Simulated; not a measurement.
# K2CdSe2O6, a composed functional: a self-consistent calculation at fixed positions

Program: an electronic-structure code (development build), plane waves with its own PAW datasets. The cell is a slab in vacuum. It was generated, and needn't be a real material.

## Input

Lengths are in Å, energies in eV and positions fractional. Keys for the starting density, mixing and convergence are left out.

```yaml
crystal:
  lattice:
    - [5.843245, 0.0, 0.0]
    - [-2.924574, -4.751963, 0.0]
    - [0.0, 0.0, 22.68314073]
  atoms:
    - { symbol: K, position: [0.375069, 0.732077, 0.50022318] }
    - { symbol: K, position: [0.032755, 0.008118, 0.54399115] }
    - { symbol: Cd, position: [0.049176, 0.025378, 0.37472765] }
    - { symbol: Se, position: [0.671265, 0.322769, 0.62527235] }
    - { symbol: Se, position: [0.650693, 0.305385, 0.41905857] }
    - { symbol: O, position: [0.520335, 0.465435, 0.58924515] }
    - { symbol: O, position: [0.98392, 0.46322, 0.58657652] }
    - { symbol: O, position: [0.529492, 0.012384, 0.58775752] }
    - { symbol: O, position: [0.838051, 0.150197, 0.45092713] }
    - { symbol: O, position: [0.864313, 0.626775, 0.45079777] }
    - { symbol: O, position: [0.379862, 0.156632, 0.44458935] }
kpoints:
  mp_grid: { grid: [4, 4, 1], shift: [0.0, 0.0, 0.0] }
magnetization:
  spin_polarized: false
scf:
  occupations: { method: gaussian, width: 0.0116 }
  lower_state_search: "off"
hamiltonian:
  pseudopotentials: { kind: paw }
  xc:
    exchange: { pbe: { weight: 1.0, kappa: 0.572, mu: 0.2015 } }
    correlation: pbe
efield:
  axis: 3
  dipole_correction: true
  amplitude: 0.034
basis:
  ecutwfc: 420
```

## Result

- Free energy: -25589.9780 eV per cell, -2326.3616 eV per atom (its zero depends on the PAW datasets)
- Energy extrapolated to zero smearing: -25589.9770 eV per cell
- Valence electrons: 106
- k-points at the start of the run: 10
- Spin: not polarised

Electrons near each atom are the smooth valence density's integral over a sphere (radii in Å: K 1.40, Cd 1.40, Se 1.40, O 0.95). The spheres may overlap, only waves up to 11 Å⁻¹ are summed, and the values aren't ionic charges.

| Atom | Electrons |
|---|---|
| K 1 | 7.88 |
| K 2 | 7.84 |
| Cd 3 | 18.53 |
| Se 4 | 16.59 |
| Se 5 | 17.49 |
| O 6 | 5.68 |
| O 7 | 5.54 |
| O 8 | 5.65 |
| O 9 | 5.57 |
| O 10 | 5.66 |
| O 11 | 6.09 |

Long-wave Fourier components of the smooth valence density, as its integral over the cell times exp(-iG·r), in electrons:

| h k l | d, Å | Re | Im |
|---|---|---|---|
| 0 0 1 | 22.683 | -88.7 | -4.30 |
| 0 0 2 | 11.342 | 46.0 | 7.19 |
| 0 0 3 | 7.561 | 1.17 | -8.29 |
| 0 0 4 | 5.671 | -32.3 | 8.28 |
| 1 -1 0 | 4.979 | -2.55 | -26.3 |
| 1 0 0 | 4.976 | 1.01 | 18.5 |
| 1 -1 1 | 4.863 | 2.71 | 5.93 |
| 1 -1 -1 | 4.863 | 4.57 | 34.8 |
| 1 0 1 | 4.861 | -5.57 | -28.3 |
| 1 0 -1 | 4.861 | 6.24 | -0.86 |
| 0 1 0 | 4.752 | 9.32 | -28.2 |
| 0 1 1 | 4.651 | -6.83 | 6.24 |
| 0 1 -1 | 4.651 | -7.34 | 36.8 |
| 1 -1 2 | 4.559 | -2.01 | 12.9 |

This state isn't known to be the ground state.
